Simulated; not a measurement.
# Ba2S6Ti2, r2SCAN: a self-consistent calculation at fixed positions

Program: an electronic-structure code (development build), plane waves with its own PAW datasets. The cell is strained, with displaced atoms. It was generated, and needn't be a real material.

## Input

Lengths are in Å, energies in eV and positions fractional. Keys for the starting density, mixing and convergence are left out.

```yaml
crystal:
  lattice:
    - [6.785068, -7.9e-05, 0.001025]
    - [-3.392602, 5.874802, -0.001022]
    - [0.000877, -0.000503, 5.801179]
  atoms:
    - { symbol: Ba, position: [0.65511, 0.335819, 0.248811] }
    - { symbol: Ba, position: [0.327167, 0.658462, 0.72379] }
    - { symbol: S, position: [0.1561, 0.819473, 0.260074] }
    - { symbol: S, position: [0.327069, 0.144748, 0.758112] }
    - { symbol: S, position: [0.156544, 0.324087, 0.239966] }
    - { symbol: S, position: [0.848226, 0.168169, 0.756569] }
    - { symbol: S, position: [0.688571, 0.850439, 0.253899] }
    - { symbol: S, position: [0.835051, 0.660205, 0.745888] }
    - { symbol: Ti, position: [0.983279, 0.984456, 0.495513] }
    - { symbol: Ti, position: [0.016604, 0.011776, 0.009066] }
kpoints:
  mp_grid: { grid: [3, 3, 3], shift: [0.0, 0.0, 0.0] }
magnetization:
  spin_polarized: false
scf:
  occupations: { method: fermi_dirac }
  lower_state_search: "off"
hamiltonian:
  pseudopotentials: { kind: paw }
  xc: r2scan
basis:
  ecutwfc: 500
```

## Result

- Free energy: -22391.6411 eV per cell, -2239.1641 eV per atom (its zero depends on the PAW datasets)
- Energy extrapolated to zero smearing: -22391.6112 eV per cell
- Valence electrons: 80
- k-points at the start of the run: 14
- Spin: not polarised

Electrons near each atom are the smooth valence density's integral over a sphere (radii in Å: Ba 1.40, S 1.32, Ti 1.40). The spheres may overlap, only waves up to 11 Å⁻¹ are summed, and the values aren't ionic charges.

| Atom | Electrons |
|---|---|
| Ba 1 | 7.29 |
| Ba 2 | 7.29 |
| S 3 | 5.42 |
| S 4 | 5.42 |
| S 5 | 5.46 |
| S 6 | 5.41 |
| S 7 | 5.50 |
| S 8 | 5.38 |
| Ti 9 | 11.20 |
| Ti 10 | 11.21 |

Long-wave Fourier components of the smooth valence density, as the integral over the cell of the density times exp(-iG·r), in electrons:

| h k l | d, Å | Re | Im |
|---|---|---|---|
| 1 -1 0 | 5.876 | 18.6 | -0.69 |
| 1 0 0 | 5.876 | 19.7 | -0.14 |
| 0 1 0 | 5.875 | 18.4 | 0.13 |
| 0 0 1 | 5.801 | -0.92 | -0.89 |
| 1 -1 1 | 4.129 | -1.84 | -2.06 |
| 1 0 1 | 4.128 | 3.29 | -1.95 |
| 0 1 -1 | 4.128 | 2.92 | -2.38 |
| 1 0 -1 | 4.128 | -2.58 | -0.63 |
| 0 1 1 | 4.128 | -2.03 | -4.12 |
| 1 -1 -1 | 4.128 | 2.98 | 0.59 |
| 2 -1 0 | 3.393 | 17.4 | 1.81 |
| 1 -2 0 | 3.392 | 17.3 | 0.39 |
| 1 1 0 | 3.392 | 17.3 | 0.68 |
| 2 -2 0 | 2.938 | 1.89 | 0.25 |

This state isn't known to be the ground state.
